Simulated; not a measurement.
# Ag12P4, RPBE: a self-consistent calculation at fixed positions

Program: an electronic-structure code (development build), plane waves with its own PAW datasets. The cell is a known structure type with other elements put in, at an estimated volume. It was generated, and needn't be a real material.

## Input

Lengths are in Å, energies in eV and positions fractional. Keys for the starting density, mixing and convergence are left out.

```yaml
crystal:
  lattice:
    - [6.442494, 0.0, 0.0]
    - [0.0, 8.032887, 0.0]
    - [0.0, 0.0, 5.573928]
  atoms:
    - { symbol: Ag, position: [0.0264, 0.25, 0.87] }
    - { symbol: Ag, position: [0.4736, 0.75, 0.37] }
    - { symbol: Ag, position: [0.5264, 0.25, 0.63] }
    - { symbol: Ag, position: [0.9736, 0.75, 0.13] }
    - { symbol: P, position: [0.8834, 0.25, 0.455] }
    - { symbol: P, position: [0.6166, 0.75, 0.955] }
    - { symbol: P, position: [0.3834, 0.25, 0.045] }
    - { symbol: P, position: [0.1166, 0.75, 0.545] }
    - { symbol: Ag, position: [0.1763, 0.0636, 0.3373] }
    - { symbol: Ag, position: [0.3237, 0.9364, 0.8373] }
    - { symbol: Ag, position: [0.6763, 0.4364, 0.1627] }
    - { symbol: Ag, position: [0.8237, 0.5636, 0.6627] }
    - { symbol: Ag, position: [0.8237, 0.9364, 0.6627] }
    - { symbol: Ag, position: [0.6763, 0.0636, 0.1627] }
    - { symbol: Ag, position: [0.3237, 0.5636, 0.8373] }
    - { symbol: Ag, position: [0.1763, 0.4364, 0.3373] }
kpoints:
  mp_grid: { grid: [3, 3, 3], shift: [0.0, 0.5, 0.5] }
magnetization:
  spin_polarized: false
scf:
  occupations: { method: fermi_dirac }
  lower_state_search: "off"
hamiltonian:
  pseudopotentials: { kind: paw }
  xc: rpbe
basis:
  ecutwfc: 420
```

## Result

- Free energy: -94215.1231 eV per cell, -5888.4452 eV per atom (its zero depends on the PAW datasets)
- Energy extrapolated to zero smearing: -94215.0467 eV per cell
- Valence electrons: 248
- k-points at the start of the run: 8
- Spin: not polarised

Electrons near each atom are the smooth valence density's integral over a sphere (radii in Å: Ag 1.40, P 1.39). The spheres may overlap, only waves up to 11 Å⁻¹ are summed, and the values aren't ionic charges.

| Atom | Electrons |
|---|---|
| Ag 1 | 18.07 |
| Ag 2 | 18.07 |
| Ag 3 | 18.07 |
| Ag 4 | 18.07 |
| P 5 | 4.71 |
| P 6 | 4.71 |
| P 7 | 4.71 |
| P 8 | 4.71 |
| Ag 9 | 18.07 |
| Ag 10 | 18.07 |
| Ag 11 | 18.07 |
| Ag 12 | 18.07 |
| Ag 13 | 18.07 |
| Ag 14 | 18.07 |
| Ag 15 | 18.07 |
| Ag 16 | 18.07 |

Long-wave Fourier components of the smooth valence density, as its integral over the cell times exp(-iG·r), in electrons:

| h k l | d, Å | Re | Im |
|---|---|---|---|
| 0 1 1 | 4.579 | 0.49 | 0.00 |
| 0 1 -1 | 4.579 | -0.49 | 0.00 |
| 1 0 1 | 4.215 | 4.21 | 0.00 |
| 1 0 -1 | 4.215 | 4.21 | 0.00 |
| 0 2 0 | 4.016 | 12.1 | 0.00 |
| 1 1 1 | 3.733 | 7.74 | 0.00 |
| 1 1 -1 | 3.733 | 7.74 | 0.00 |
| 1 -1 1 | 3.733 | -7.74 | 0.00 |
| 1 -1 -1 | 3.733 | -7.74 | 0.00 |
| 2 0 0 | 3.221 | -12.7 | 0.00 |
| 2 1 0 | 2.990 | -40.9 | 0.00 |
| 2 -1 0 | 2.990 | 40.9 | 0.00 |
| 1 2 1 | 2.908 | -44.6 | 0.00 |
| 1 2 -1 | 2.908 | -44.6 | 0.00 |

This state isn't known to be the ground state.
